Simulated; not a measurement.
# Li8In8S16, a composed functional: a self-consistent calculation at fixed positions

Program: an electronic-structure code (development build), plane waves with its own PAW datasets. The cell is a slab in vacuum. It was generated, and needn't be a real material.

## Input

Lengths are in Å, energies in eV and positions fractional. Keys for the starting density, mixing and convergence are left out.

```yaml
crystal:
  lattice:
    - [6.637062, 0.0, 0.0]
    - [0.092249, -8.218455, 0.0]
    - [0.0, 0.0, 28.45589917]
  atoms:
    - { symbol: Li, position: [0.578415, 0.387411, 0.3430349] }
    - { symbol: Li, position: [0.593738, 0.369217, 0.57861579] }
    - { symbol: Li, position: [0.550959, 0.103111, 0.46541337] }
    - { symbol: Li, position: [0.586734, 0.080443, 0.69887671] }
    - { symbol: Li, position: [0.136643, 0.593399, 0.29870783] }
    - { symbol: Li, position: [0.076392, 0.580989, 0.53365623] }
    - { symbol: Li, position: [0.053915, 0.866392, 0.41502408] }
    - { symbol: Li, position: [0.105199, 0.843382, 0.64892381] }
    - { symbol: In, position: [0.077984, 0.360976, 0.40933836] }
    - { symbol: In, position: [0.08766, 0.353803, 0.66211189] }
    - { symbol: In, position: [0.056674, 0.115674, 0.30412933] }
    - { symbol: In, position: [0.080968, 0.097193, 0.53992205] }
    - { symbol: In, position: [0.591741, 0.586513, 0.45661233] }
    - { symbol: In, position: [0.611219, 0.607879, 0.69781382] }
    - { symbol: In, position: [0.51619, 0.853776, 0.34399374] }
    - { symbol: In, position: [0.553554, 0.844757, 0.57294953] }
    - { symbol: S, position: [0.186438, 0.108628, 0.45842897] }
    - { symbol: S, position: [0.206834, 0.088779, 0.70080863] }
    - { symbol: S, position: [0.186079, 0.390995, 0.334915] }
    - { symbol: S, position: [0.21273, 0.333818, 0.57279384] }
    - { symbol: S, position: [0.695879, 0.882336, 0.40736228] }
    - { symbol: S, position: [0.737464, 0.847538, 0.66220396] }
    - { symbol: S, position: [0.69375, 0.636499, 0.3053786] }
    - { symbol: S, position: [0.738154, 0.616196, 0.54049317] }
    - { symbol: S, position: [0.6853, 0.365988, 0.41313408] }
    - { symbol: S, position: [0.724084, 0.352601, 0.65668067] }
    - { symbol: S, position: [0.659992, 0.125472, 0.30439056] }
    - { symbol: S, position: [0.715036, 0.131385, 0.54104707] }
    - { symbol: S, position: [0.18244, 0.596697, 0.46143426] }
    - { symbol: S, position: [0.24276, 0.600414, 0.70129217] }
    - { symbol: S, position: [0.192635, 0.881374, 0.33778781] }
    - { symbol: S, position: [0.211493, 0.887624, 0.57474222] }
kpoints:
  mp_grid: { grid: [3, 3, 1], shift: [0.0, 0.5, 0.0] }
magnetization:
  spin_polarized: false
scf:
  occupations: { method: fermi_dirac }
  lower_state_search: "off"
hamiltonian:
  pseudopotentials: { kind: paw }
  xc: { exchange: pbe, correlation: lda }
efield:
  axis: 3
  dipole_correction: true
basis:
  ecutwfc: 420
```

## Result

- Free energy: -61612.4577 eV per cell, -1925.3893 eV per atom (its zero depends on the PAW datasets)
- Energy extrapolated to zero smearing: -61612.3530 eV per cell
- Valence electrons: 224
- k-points at the start of the run: 5
- Spin: not polarised

Electrons near each atom are the smooth valence density's integral over a sphere (radii in Å: Li 1.40, In 1.40, S 1.32). The spheres may overlap, only waves up to 11 Å⁻¹ are summed, and the values aren't ionic charges.

| Atom | Electrons |
|---|---|
| Li 1 | 3.06 |
| Li 2 | 2.83 |
| Li 3 | 2.68 |
| Li 4 | 2.56 |
| Li 5 | 2.92 |
| Li 6 | 3.03 |
| Li 7 | 2.76 |
| Li 8 | 2.81 |
| In 9 | 11.55 |
| In 10 | 11.43 |
| In 11 | 11.41 |
| In 12 | 11.87 |
| In 13 | 11.44 |
| In 14 | 11.47 |
| In 15 | 11.97 |
| In 16 | 11.48 |
| S 17 | 5.41 |
| S 18 | 5.23 |
| S 19 | 5.55 |
| S 20 | 5.44 |
| S 21 | 5.49 |
| S 22 | 5.35 |
| S 23 | 5.29 |
| S 24 | 5.39 |
| S 25 | 5.48 |
| S 26 | 5.38 |
| S 27 | 5.21 |
| S 28 | 5.37 |
| S 29 | 5.34 |
| S 30 | 5.30 |
| S 31 | 5.64 |
| S 32 | 5.69 |

Long-wave Fourier components of the smooth valence density, as its integral over the cell times exp(-iG·r), in electrons:

| h k l | d, Å | Re | Im |
|---|---|---|---|
| 0 0 1 | 28.456 | -150 | -2.43 |
| 0 0 2 | 14.228 | 9.51 | 4.07 |
| 0 0 3 | 9.485 | 55.6 | -2.13 |
| 0 1 0 | 8.219 | -0.95 | -1.48 |
| 0 1 1 | 7.896 | -3.02 | -10.5 |
| 0 1 -1 | 7.896 | 3.38 | 13.1 |
| 0 1 2 | 7.117 | 1.91 | -0.12 |
| 0 1 -2 | 7.117 | 0.52 | -1.39 |
| 0 0 4 | 7.114 | -15.7 | -4.45 |
| 1 0 0 | 6.637 | 0.27 | -3.01 |
| 1 0 1 | 6.463 | -0.84 | -1.64 |
| 1 0 -1 | 6.463 | -0.03 | 5.11 |
| 0 1 3 | 6.211 | 0.60 | 25.8 |
| 0 1 -3 | 6.211 | -3.85 | -25.9 |

This state isn't known to be the ground state.
